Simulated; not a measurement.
# Mn3ZnN, a composed functional: a self-consistent calculation at fixed positions

Program: an electronic-structure code (development build), plane waves with its own PAW datasets. The cell is strained, with displaced atoms. It was generated, and needn't be a real material.

## Input

Lengths are in Å, energies in eV and positions fractional. Keys for the starting density, mixing and convergence are left out.

```yaml
crystal:
  lattice:
    - [3.975659, -0.015969, -0.05383]
    - [-0.015969, 4.106501, 0.053405]
    - [-0.05383, 0.053405, 3.914412]
  atoms:
    - { symbol: Mn, position: [0.01747, 0.450133, 0.513255], spin: 4.5 }
    - { symbol: Mn, position: [0.48836, 0.006525, 0.499788], spin: 4.5 }
    - { symbol: Mn, position: [0.487901, 0.511366, 0.008607], spin: 4.5 }
    - { symbol: Zn, position: [0.007544, 0.005346, 0.984734] }
    - { symbol: "N", position: [0.494379, 0.501647, 0.521584] }
kpoints:
  mp_grid: { grid: [3, 3, 3], shift: [0, 0, 0] }
magnetization:
  spin_polarized: true
scf:
  occupations: { method: fermi_dirac }
hamiltonian:
  pseudopotentials: { kind: paw }
  xc:
    exchange: pbe
    correlation: pbe
    exx: { coeff: 0.178, omega: 0.251 }
basis:
  ecutwfc: 420
```

## Result

The hybrid ran on the mesh above. Its free energy and density were then corrected to a 5×5×5 mesh, by adding the change that a PBE run showed between the two meshes.

- Free energy: -15398.1189 eV per cell, -3079.6238 eV per atom (its zero depends on the PAW datasets)
- Valence electrons: 62
- k-points at the start of the run: 14
- Spin: collinear
- Total spin moment of the cell: about 3.7 μB

Electrons near each atom are the smooth valence density's integral over a sphere (radii in Å: Mn 1.40, Zn 1.40, N 1.02). The spheres may overlap, only waves up to 11 Å⁻¹ are summed, and the values aren't ionic charges. The spin moments are the program's own, from other spheres that don't overlap.

| Atom | Electrons | Spin moment, μB |
|---|---|---|
| Mn 1 | 14.71 | -3.23 |
| Mn 2 | 14.51 | 3.43 |
| Mn 3 | 14.73 | 3.24 |
| Zn 4 | 11.40 | -0.03 |
| N 5 | 5.15 | -0.04 |

Long-wave Fourier components of the smooth valence density, as its integral over the cell times exp(-iG·r), in electrons:

| h k l | d, Å | Re | Im |
|---|---|---|---|
| 0 1 0 | 4.105 | -5.72 | -3.66 |
| 1 0 0 | 3.974 | -6.23 | -3.71 |
| 0 0 1 | 3.912 | -6.17 | 1.80 |
| 0 1 1 | 2.870 | 1.19 | 4.01 |
| 1 -1 0 | 2.866 | 2.30 | 4.53 |
| 1 1 0 | 2.845 | 1.61 | -2.89 |
| 1 0 -1 | 2.827 | 1.35 | -0.92 |
| 0 1 -1 | 2.796 | 0.51 | 3.79 |
| 1 0 1 | 2.751 | 1.52 | 2.47 |
| 1 -1 -1 | 2.355 | 29.9 | -1.46 |
| 1 1 -1 | 2.302 | 29.7 | 1.49 |
| 1 1 1 | 2.300 | 30.0 | 1.27 |
| 1 -1 1 | 2.271 | 28.6 | -1.51 |
| 0 2 0 | 2.053 | 30.3 | 2.30 |

This state isn't known to be the ground state.
